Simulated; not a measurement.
# Hg2La2Cs2Se6, r2SCAN: a self-consistent calculation at fixed positions

Program: an electronic-structure code (development build), plane waves with its own PAW datasets. The cell is a slab in vacuum. It was generated, and needn't be a real material.

## Input

Lengths are in Å, energies in eV and positions fractional. Keys for the starting density, mixing and convergence are left out.

```yaml
crystal:
  lattice:
    - [8.03469, 0.0, 0.0]
    - [0.152428, 11.093958, 0.0]
    - [0.0, 0.0, 20.47545173]
  atoms:
    - { symbol: Hg, position: [0.976398, 0.768921, 0.53468298] }
    - { symbol: Hg, position: [0.814384, 0.222911, 0.53380682] }
    - { symbol: La, position: [0.004419, 0.005645, 0.4189231] }
    - { symbol: La, position: [0.98511, 0.489683, 0.41513126] }
    - { symbol: Cs, position: [0.474974, 0.736507, 0.4839621] }
    - { symbol: Cs, position: [0.346816, 0.262167, 0.58486874] }
    - { symbol: Se, position: [0.138886, 0.972606, 0.55530811] }
    - { symbol: Se, position: [0.646038, 0.44685, 0.50108426] }
    - { symbol: Se, position: [0.674831, 0.025037, 0.51300556] }
    - { symbol: Se, position: [0.117271, 0.53535, 0.56074177] }
    - { symbol: Se, position: [0.829755, 0.755941, 0.42306383] }
    - { symbol: Se, position: [0.102622, 0.254832, 0.45412885] }
kpoints:
  mp_grid: { grid: [3, 2, 1], shift: [0.0, 0.0, 0.0] }
magnetization:
  spin_polarized: false
scf:
  occupations: { method: fermi_dirac, width: 0.1385 }
  lower_state_search: "off"
hamiltonian:
  pseudopotentials: { kind: paw }
  xc: r2scan
efield:
  axis: 3
  dipole_correction: true
  amplitude: 0.014
basis:
  ecutwfc: 500
```

## Result

- Free energy: -84434.8010 eV per cell, -7036.2334 eV per atom (its zero depends on the PAW datasets)
- Energy extrapolated to zero smearing: -84434.7636 eV per cell
- Valence electrons: 176
- k-points at the start of the run: 4
- Spin: not polarised

Electrons near each atom are the smooth valence density's integral over a sphere (radii in Å: Hg 1.40, La 1.40, Cs 1.40, Se 1.40). The spheres may overlap, only waves up to 11 Å⁻¹ are summed, and the values aren't ionic charges.

| Atom | Electrons |
|---|---|
| Hg 1 | 18.52 |
| Hg 2 | 18.50 |
| La 3 | 8.10 |
| La 4 | 8.08 |
| Cs 5 | 6.69 |
| Cs 6 | 6.68 |
| Se 7 | 14.92 |
| Se 8 | 14.85 |
| Se 9 | 14.93 |
| Se 10 | 14.84 |
| Se 11 | 15.07 |
| Se 12 | 15.07 |

Long-wave Fourier components of the smooth valence density, as its integral over the cell times exp(-iG·r), in electrons:

| h k l | d, Å | Re | Im |
|---|---|---|---|
| 0 0 1 | 20.476 | -164 | 2.46 |
| 0 1 0 | 11.094 | 5.09 | -2.24 |
| 0 0 2 | 10.238 | 132 | -6.76 |
| 0 1 1 | 9.754 | -0.35 | 4.37 |
| 0 1 -1 | 9.754 | -10.1 | 1.01 |
| 1 0 0 | 8.034 | 56.3 | 21.3 |
| 0 1 2 | 7.524 | -1.87 | -7.36 |
| 0 1 -2 | 7.524 | 12.6 | -0.61 |
| 1 0 1 | 7.479 | -41.4 | -26.0 |
| 1 0 -1 | 7.479 | -60.0 | -17.2 |
| 0 0 3 | 6.825 | -90.3 | 13.5 |
| 1 1 0 | 6.550 | 1.88 | 14.2 |
| 1 -1 0 | 6.465 | 7.37 | -6.66 |
| 1 0 2 | 6.320 | 20.7 | 27.9 |

This state isn't known to be the ground state.
